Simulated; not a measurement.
# Au8In4Rb2, PBE: a self-consistent calculation at fixed positions

Program: an electronic-structure code (development build), plane waves with its own PAW datasets. The cell is a slab in vacuum. It was generated, and needn't be a real material.

## Input

Lengths are in Å, energies in eV and positions fractional. Keys for the starting density, mixing and convergence are left out.

```yaml
crystal:
  lattice:
    - [7.487253, 0.0, 0.0]
    - [-2.71861, -6.778681, 0.0]
    - [0.0, 0.0, 17.466661]
  atoms:
    - { symbol: Au, position: [0.094689, 0.614487, 0.239653] }
    - { symbol: Au, position: [0.49993, 0.28406, 0.13973] }
    - { symbol: Au, position: [0.155355, 0.63894, 0.024374] }
    - { symbol: Au, position: [0.783633, 0.997594, 0.137767] }
    - { symbol: Au, position: [0.10888, 0.326454, 0.146673] }
    - { symbol: Au, position: [0.469566, 0.989129, 0.027522] }
    - { symbol: Au, position: [0.807933, 0.633295, 0.147391] }
    - { symbol: Au, position: [0.48399, 0.970257, 0.234786] }
    - { symbol: In, position: [0.768786, 0.303235, 0.228075] }
    - { symbol: In, position: [0.127217, 0.897529, 0.134291] }
    - { symbol: In, position: [0.801013, 0.315309, 0.042864] }
    - { symbol: In, position: [0.452169, 0.66629, 0.133525] }
    - { symbol: Rb, position: [0.790641, 0.783942, 0.316142] }
    - { symbol: Rb, position: [0.250093, 0.301593, 0.324028] }
kpoints:
  mp_grid: { grid: [3, 3, 1], shift: [0.0, 0.0, 0.0] }
magnetization:
  spin_polarized: false
scf:
  occupations: { method: fermi_dirac }
  lower_state_search: "off"
hamiltonian:
  pseudopotentials: { kind: paw }
  xc: pbe
basis:
  ecutwfc: 420
```

## Result

- Free energy: -134119.2139 eV per cell, -9579.9438 eV per atom (its zero depends on the PAW datasets)
- Energy extrapolated to zero smearing: -134119.1070 eV per cell
- Valence electrons: 222
- k-points at the start of the run: 5
- Spin: not polarised

Electrons near each atom are the smooth valence density's integral over a sphere (radii in Å: Au 1.40, In 1.40, Rb 1.40). The spheres may overlap, only waves up to 11 Å⁻¹ are summed, and the values aren't ionic charges.

| Atom | Electrons |
|---|---|
| Au 1 | 17.94 |
| Au 2 | 17.96 |
| Au 3 | 17.78 |
| Au 4 | 17.97 |
| Au 5 | 17.89 |
| Au 6 | 17.79 |
| Au 7 | 18.09 |
| Au 8 | 17.90 |
| In 9 | 11.78 |
| In 10 | 11.57 |
| In 11 | 11.49 |
| In 12 | 11.49 |
| Rb 13 | 7.48 |
| Rb 14 | 7.46 |

Long-wave Fourier components of the smooth valence density, as its integral over the cell times exp(-iG·r), in electrons:

| h k l | d, Å | Re | Im |
|---|---|---|---|
| 0 0 1 | 17.467 | 110 | -153 |
| 0 0 2 | 8.733 | -31.7 | -108 |
| 1 0 0 | 6.949 | -0.40 | 3.51 |
| 0 1 0 | 6.779 | -1.53 | 5.55 |
| 1 0 1 | 6.457 | 4.48 | -2.00 |
| 1 0 -1 | 6.457 | -12.0 | 3.13 |
| 0 1 1 | 6.319 | 2.93 | 5.92 |
| 0 1 -1 | 6.319 | 0.25 | -0.21 |
| 1 -1 0 | 6.124 | -52.9 | -1.15 |
| 0 0 3 | 5.822 | -39.1 | -18.6 |
| 1 -1 1 | 5.779 | -39.5 | 21.1 |
| 1 -1 -1 | 5.779 | -37.9 | -23.9 |
| 1 0 2 | 5.438 | 6.09 | -8.95 |
| 1 0 -2 | 5.438 | -17.3 | -10.6 |

This state isn't known to be the ground state.
